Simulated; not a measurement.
# Re2In2Si2, a composed functional: a self-consistent calculation at fixed positions

Program: an electronic-structure code (development build), plane waves with its own PAW datasets. The cell is a known structure type with other elements put in, then strained and with its atoms displaced. It was generated, and needn't be a real material.

## Input

Lengths are in Å, energies in eV and positions fractional. Keys for the starting density, mixing and convergence are left out.

```yaml
crystal:
  lattice:
    - [3.449498, 0.028283, -0.03562]
    - [0.028283, 3.312648, 0.096986]
    - [-0.089814, 0.244545, 8.590921]
  atoms:
    - { symbol: Re, position: [0.711706, 0.752638, 0.701244] }
    - { symbol: Re, position: [0.219714, 0.20063, 0.2633] }
    - { symbol: In, position: [0.222784, 0.22042, 0.920782] }
    - { symbol: In, position: [0.757105, 0.705831, 0.111726] }
    - { symbol: Si, position: [0.831016, 0.735235, 0.428688] }
    - { symbol: Si, position: [0.215064, 0.189874, 0.598047] }
kpoints:
  mp_grid: { grid: [4, 4, 1], shift: [0, 0, 0] }
magnetization:
  spin_polarized: false
scf:
  occupations: { method: fermi_dirac }
hamiltonian:
  pseudopotentials: { kind: paw }
  xc:
    exchange: pbe
    correlation: pbe
    exx: { coeff: 0.141, omega: 0.321 }
basis:
  ecutwfc: 420
```

## Result

The hybrid ran on the mesh above. Its free energy and density were then corrected to a 5×5×2 mesh, by adding the change that a PBE run showed between the two meshes.

- Free energy: -34207.8341 eV per cell, -5701.3057 eV per atom (its zero depends on the PAW datasets)
- Valence electrons: 64
- k-points at the start of the run: 10
- Spin: not polarised

Electrons near each atom are the smooth valence density's integral over a sphere (radii in Å: Re 1.40, In 1.40, Si 1.40). The spheres may overlap, only waves up to 11 Å⁻¹ are summed, and the values aren't ionic charges.

| Atom | Electrons |
|---|---|
| Re 1 | 13.81 |
| Re 2 | 13.73 |
| In 3 | 11.64 |
| In 4 | 11.91 |
| Si 5 | 3.67 |
| Si 6 | 3.82 |

Long-wave Fourier components of the smooth valence density, as its integral over the cell times exp(-iG·r), in electrons:

| h k l | d, Å | Re | Im |
|---|---|---|---|
| 0 0 1 | 8.579 | 8.46 | -2.15 |
| 0 0 2 | 4.289 | -10.9 | -6.34 |
| 1 0 0 | 3.449 | 2.45 | -0.12 |
| 0 1 0 | 3.308 | 2.68 | 0.36 |
| 1 0 -1 | 3.224 | 7.99 | 0.75 |
| 1 0 1 | 3.176 | -5.50 | -6.07 |
| 0 1 1 | 3.148 | -7.73 | -3.21 |
| 0 1 -1 | 3.028 | 5.59 | -2.95 |
| 0 0 3 | 2.860 | 5.05 | 3.89 |
| 1 0 -2 | 2.716 | -15.6 | -3.17 |
| 0 1 2 | 2.696 | 14.4 | 1.43 |
| 1 0 2 | 2.660 | 17.2 | 0.94 |
| 0 1 -2 | 2.549 | -17.2 | -4.13 |
| 1 1 0 | 2.409 | -23.7 | -7.95 |

This state isn't known to be the ground state.
